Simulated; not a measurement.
# Ta3Na3F9, r2SCAN: a self-consistent calculation at fixed positions

Program: an electronic-structure code (development build), plane waves with its own PAW datasets. The cell is a slab in vacuum. It was generated, and needn't be a real material.

## Input

Lengths are in Å, energies in eV and positions fractional. Keys for the starting density, mixing and convergence are left out.

```yaml
crystal:
  lattice:
    - [4.1366, 0.0, 0.0]
    - [0.014414, 5.84994, 0.0]
    - [0.0, 0.0, 18.194431]
  atoms:
    - { symbol: Ta, position: [0.507201, 0.876893, 0.11954] }
    - { symbol: Ta, position: [0.506708, 0.37332, 0.282221] }
    - { symbol: Ta, position: [0.504768, 0.871072, 0.442369] }
    - { symbol: Na, position: [0.00572, 0.374447, 0.120572] }
    - { symbol: Na, position: [0.999258, 0.873717, 0.281826] }
    - { symbol: Na, position: [0.004241, 0.371816, 0.440767] }
    - { symbol: F, position: [0.989962, 0.869547, 0.120358] }
    - { symbol: F, position: [0.003487, 0.371026, 0.282726] }
    - { symbol: F, position: [0.99703, 0.875857, 0.442008] }
    - { symbol: F, position: [0.501493, 0.122941, 0.039489] }
    - { symbol: F, position: [0.499855, 0.627285, 0.202019] }
    - { symbol: F, position: [0.508085, 0.113896, 0.360403] }
    - { symbol: F, position: [0.501512, 0.624883, 0.040854] }
    - { symbol: F, position: [0.505606, 0.114967, 0.19845] }
    - { symbol: F, position: [0.502701, 0.626437, 0.361426] }
kpoints:
  mp_grid: { grid: [4, 3, 1], shift: [0.5, 0.5, 0.0] }
magnetization:
  spin_polarized: false
scf:
  occupations: { method: fermi_dirac }
  lower_state_search: "off"
hamiltonian:
  pseudopotentials: { kind: paw }
  xc: r2scan
basis:
  ecutwfc: 500
```

## Result

- Free energy: -41587.4801 eV per cell, -2772.4987 eV per atom (its zero depends on the PAW datasets)
- Energy extrapolated to zero smearing: -41587.2388 eV per cell
- Valence electrons: 129
- k-points at the start of the run: 6
- Spin: not polarised

Electrons near each atom are the smooth valence density's integral over a sphere (radii in Å: Ta 1.40, Na 1.40, F 0.96). The spheres may overlap, only waves up to 11 Å⁻¹ are summed, and the values aren't ionic charges.

| Atom | Electrons |
|---|---|
| Ta 1 | 11.45 |
| Ta 2 | 11.51 |
| Ta 3 | 11.22 |
| Na 4 | 8.11 |
| Na 5 | 8.19 |
| Na 6 | 8.19 |
| F 7 | 6.79 |
| F 8 | 6.79 |
| F 9 | 6.77 |
| F 10 | 6.69 |
| F 11 | 6.78 |
| F 12 | 6.79 |
| F 13 | 6.70 |
| F 14 | 6.79 |
| F 15 | 6.79 |

Long-wave Fourier components of the smooth valence density, as its integral over the cell times exp(-iG·r), in electrons:

| h k l | d, Å | Re | Im |
|---|---|---|---|
| 0 0 1 | 18.194 | -2.73 | -84.8 |
| 0 0 2 | 9.097 | -4.35 | 0.67 |
| 0 0 3 | 6.065 | -2.62 | -28.8 |
| 0 1 0 | 5.850 | 7.05 | 7.00 |
| 0 1 1 | 5.569 | 0.90 | -1.02 |
| 0 1 -1 | 5.569 | -0.77 | 0.74 |
| 0 1 2 | 4.920 | 14.2 | 5.68 |
| 0 1 -2 | 4.920 | 5.60 | 14.4 |
| 0 0 4 | 4.549 | -5.34 | 0.28 |
| 0 1 3 | 4.210 | 4.35 | -22.1 |
| 0 1 -3 | 4.210 | -22.1 | 4.00 |
| 1 0 0 | 4.137 | -22.9 | 1.69 |
| 1 0 1 | 4.034 | -8.50 | 14.2 |
| 1 0 -1 | 4.034 | -10.9 | -14.1 |

This state isn't known to be the ground state.
